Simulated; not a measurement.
# Na2RuC2O6, r2SCAN +U: a self-consistent calculation at fixed positions

Program: an electronic-structure code (development build), plane waves with its own PAW datasets. The cell is a known structure type with other elements put in, then strained and with its atoms displaced. It was generated, and needn't be a real material.

## Input

Lengths are in Å, energies in eV and positions fractional. Keys for the starting density, mixing and convergence are left out.

```yaml
crystal:
  lattice:
    - [4.859097, -0.044183, -0.037545]
    - [-2.467812, 4.341542, -0.11651]
    - [-2.483849, 1.289047, 5.482874]
  atoms:
    - { symbol: Na, position: [0.197768, 0.809099, 0.598893] }
    - { symbol: Na, position: [0.811006, 0.219905, 0.408029] }
    - { symbol: Ru, position: [0.986092, 0.003053, 0.980746] }
    - { symbol: C, position: [0.400774, 0.591609, 0.229651] }
    - { symbol: C, position: [0.573608, 0.40435, 0.77405] }
    - { symbol: O, position: [0.701037, 0.697987, 0.224986] }
    - { symbol: O, position: [0.325846, 0.795921, 0.218907] }
    - { symbol: O, position: [0.226473, 0.319129, 0.212516] }
    - { symbol: O, position: [0.31399, 0.335411, 0.764344] }
    - { symbol: O, position: [0.659596, 0.207433, 0.794606] }
    - { symbol: O, position: [0.759482, 0.652618, 0.752794] }
kpoints:
  mp_grid: { grid: [5, 4, 3], shift: [0.5, 0.0, 0.0] }
magnetization:
  spin_polarized: false
scf:
  occupations: { method: methfessel_paxton, width: 0.2389 }
  lower_state_search: "off"
hamiltonian:
  pseudopotentials: { kind: paw }
  xc: r2scan
  hubbard:
    projectors: all-electron-ortho-atomic
    sites: [{ species: Ru, l: d, u_eff: 2.19 }]
basis:
  ecutwfc: 500
```

## Result

- Free energy: -12777.6795 eV per cell, -1161.6072 eV per atom (its zero depends on the PAW datasets)
- Energy extrapolated to zero smearing: -12777.6795 eV per cell
- Valence electrons: 78
- k-points at the start of the run: 31
- Spin: not polarised

Electrons near each atom are the smooth valence density's integral over a sphere (radii in Å: Na 1.40, Ru 1.40, C 1.06, O 0.95). The spheres may overlap, only waves up to 11 Å⁻¹ are summed, and the values aren't ionic charges.

| Atom | Electrons |
|---|---|
| Na 1 | 8.32 |
| Na 2 | 8.27 |
| Ru 3 | 15.17 |
| C 4 | 6.62 |
| C 5 | 8.14 |
| O 6 | 6.04 |
| O 7 | 6.13 |
| O 8 | 6.15 |
| O 9 | 6.36 |
| O 10 | 6.22 |
| O 11 | 6.36 |

Eigenvalues of the Hubbard occupation matrices (for one spin):

- Ru 3 4d: 0.21 0.23 0.99 0.99 0.99

Long-wave Fourier components of the smooth valence density, as its integral over the cell times exp(-iG·r), in electrons:

| h k l | d, Å | Re | Im |
|---|---|---|---|
| 0 0 1 | 5.501 | 6.58 | 2.04 |
| 0 1 0 | 4.238 | 5.08 | -0.66 |
| 1 -1 -1 | 4.114 | 4.74 | 0.26 |
| 1 0 0 | 4.027 | 4.79 | 0.61 |
| 1 -1 0 | 3.817 | 10.3 | 0.24 |
| 1 0 -1 | 3.812 | 9.10 | 0.68 |
| 0 1 1 | 3.727 | 11.9 | -0.60 |
| 0 1 -1 | 3.079 | 1.93 | -0.95 |
| 1 -1 -2 | 2.941 | 0.41 | 2.08 |
| 1 0 1 | 2.880 | 0.77 | 0.09 |
| 0 0 2 | 2.750 | -14.3 | 0.36 |
| 1 0 -2 | 2.653 | 33.4 | -0.25 |
| 1 -1 1 | 2.632 | 30.1 | 3.07 |
| 0 1 2 | 2.545 | 32.0 | 0.53 |

This state isn't known to be the ground state.
